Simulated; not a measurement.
# Sr2I4O8, r2SCAN: a self-consistent calculation at fixed positions

Program: an electronic-structure code (development build), plane waves with its own PAW datasets. The cell is a known structure type with other elements put in, at an estimated volume. It was generated, and needn't be a real material.

## Input

Lengths are in Å, energies in eV and positions fractional. Keys for the starting density, mixing and convergence are left out.

```yaml
crystal:
  lattice:
    - [6.538373, 0.0, 0.0]
    - [3.269187, -6.971411, 0.0]
    - [0.0, 0.0, -6.537061]
  atoms:
    - { symbol: Sr, position: [0.25, 0.5, 0.75] }
    - { symbol: Sr, position: [0.75, 0.5, 0.25] }
    - { symbol: I, position: [0.5746, 0.8508, 0.75] }
    - { symbol: I, position: [0.9254, 0.1492, 0.75] }
    - { symbol: I, position: [0.4254, 0.1492, 0.25] }
    - { symbol: I, position: [0.0746, 0.8508, 0.25] }
    - { symbol: O, position: [0.489, 0.7106, 0.8995] }
    - { symbol: O, position: [0.011, 0.2894, 0.8995] }
    - { symbol: O, position: [0.6996, 0.2894, 0.6005] }
    - { symbol: O, position: [0.8004, 0.7106, 0.6005] }
    - { symbol: O, position: [0.511, 0.2894, 0.1005] }
    - { symbol: O, position: [0.989, 0.7106, 0.1005] }
    - { symbol: O, position: [0.3004, 0.7106, 0.3995] }
    - { symbol: O, position: [0.1996, 0.2894, 0.3995] }
kpoints:
  mp_grid: { grid: [3, 3, 3], shift: [0.0, 0.5, 0.0] }
magnetization:
  spin_polarized: false
scf:
  occupations: { method: gaussian, width: 0.0108 }
  lower_state_search: "off"
hamiltonian:
  pseudopotentials: { kind: paw }
  xc: r2scan
basis:
  ecutwfc: 500
```

## Result

- Free energy: -41759.5589 eV per cell, -2982.8256 eV per atom (its zero depends on the PAW datasets)
- Energy extrapolated to zero smearing: -41759.5589 eV per cell
- Valence electrons: 136
- k-points at the start of the run: 8
- Spin: not polarised

Electrons near each atom are the smooth valence density's integral over a sphere (radii in Å: Sr 1.40, I 1.40, O 0.95). The spheres may overlap, only waves up to 11 Å⁻¹ are summed, and the values aren't ionic charges.

| Atom | Electrons |
|---|---|
| Sr 1 | 7.88 |
| Sr 2 | 7.88 |
| I 3 | 16.30 |
| I 4 | 16.30 |
| I 5 | 16.30 |
| I 6 | 16.30 |
| O 7 | 5.86 |
| O 8 | 5.86 |
| O 9 | 5.86 |
| O 10 | 5.86 |
| O 11 | 5.86 |
| O 12 | 5.86 |
| O 13 | 5.86 |
| O 14 | 5.86 |

Long-wave Fourier components of the smooth valence density, as its integral over the cell times exp(-iG·r), in electrons:

| h k l | d, Å | Re | Im |
|---|---|---|---|
| 0 1 0 | 6.971 | 8.00 | 0.00 |
| 1 0 1 | 4.388 | -21.2 | 0.00 |
| 1 0 -1 | 4.388 | 21.2 | 0.00 |
| 1 1 1 | 4.388 | 21.2 | 0.00 |
| 1 1 -1 | 4.388 | -21.2 | 0.00 |
| 0 2 0 | 3.486 | -36.5 | 0.00 |
| 1 2 1 | 3.278 | 57.3 | 0.00 |
| 1 2 -1 | 3.278 | -57.3 | 0.00 |
| 1 -1 1 | 3.278 | -57.3 | 0.00 |
| 1 -1 -1 | 3.278 | 57.3 | 0.00 |
| 2 1 0 | 3.269 | 38.0 | 0.00 |
| 0 0 2 | 3.268 | -40.7 | 0.00 |
| 2 0 0 | 2.960 | 17.6 | 0.00 |
| 2 2 0 | 2.960 | 17.6 | 0.00 |

This state isn't known to be the ground state.
